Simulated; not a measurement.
# Re4Ga4, PBE: a self-consistent calculation at fixed positions

Program: an electronic-structure code (development build), plane waves with its own PAW datasets. The cell is a known structure type with other elements put in, at an estimated volume. It was generated, and needn't be a real material.

## Input

Lengths are in Å, energies in eV and positions fractional. Keys for the starting density, mixing and convergence are left out.

```yaml
crystal:
  lattice:
    - [6.39768, 0.0, 0.0]
    - [0.0, 5.715233, 0.0]
    - [0.0, 0.0, 3.554832]
  atoms:
    - { symbol: Re, position: [0.192, 0.01, 0.25] }
    - { symbol: Re, position: [0.808, 0.99, 0.75] }
    - { symbol: Re, position: [0.692, 0.49, 0.75] }
    - { symbol: Re, position: [0.308, 0.51, 0.25] }
    - { symbol: Ga, position: [0.59, 0.185, 0.25] }
    - { symbol: Ga, position: [0.41, 0.815, 0.75] }
    - { symbol: Ga, position: [0.09, 0.315, 0.75] }
    - { symbol: Ga, position: [0.91, 0.685, 0.25] }
kpoints:
  mp_grid: { grid: [3, 3, 5], shift: [0.5, 0.0, 0.0] }
magnetization:
  spin_polarized: false
scf:
  occupations: { method: gaussian, width: 0.0151 }
  lower_state_search: "off"
hamiltonian:
  pseudopotentials: { kind: paw }
  xc: pbe
basis:
  ecutwfc: 420
```

## Result

- Free energy: -58600.3643 eV per cell, -7325.0455 eV per atom (its zero depends on the PAW datasets)
- Energy extrapolated to zero smearing: -58600.3637 eV per cell
- Valence electrons: 112
- k-points at the start of the run: 12
- Spin: not polarised

Electrons near each atom are the smooth valence density's integral over a sphere (radii in Å: Re 1.40, Ga 1.40). The spheres may overlap, only waves up to 11 Å⁻¹ are summed, and the values aren't ionic charges.

| Atom | Electrons |
|---|---|
| Re 1 | 13.67 |
| Re 2 | 13.67 |
| Re 3 | 13.67 |
| Re 4 | 13.67 |
| Ga 5 | 12.56 |
| Ga 6 | 12.56 |
| Ga 7 | 12.56 |
| Ga 8 | 12.56 |

Long-wave Fourier components of the smooth valence density, as its integral over the cell times exp(-iG·r), in electrons:

| h k l | d, Å | Re | Im |
|---|---|---|---|
| 1 1 0 | 4.262 | 1.30 | 0.00 |
| 1 -1 0 | 4.262 | 1.30 | 0.00 |
| 2 0 0 | 3.199 | -10.2 | 0.00 |
| 1 0 1 | 3.107 | -11.9 | 0.00 |
| 1 0 -1 | 3.107 | 11.9 | 0.00 |
| 0 2 0 | 2.858 | 6.30 | 0.00 |
| 2 1 0 | 2.791 | -30.1 | 0.00 |
| 2 -1 0 | 2.791 | 30.1 | 0.00 |
| 1 1 1 | 2.730 | 25.9 | 0.00 |
| 1 1 -1 | 2.730 | -25.9 | 0.00 |
| 1 -1 1 | 2.730 | -25.9 | 0.00 |
| 1 -1 -1 | 2.730 | 25.9 | 0.00 |
| 1 2 0 | 2.609 | 9.91 | 0.00 |
| 1 -2 0 | 2.609 | -9.91 | 0.00 |

This state isn't known to be the ground state.
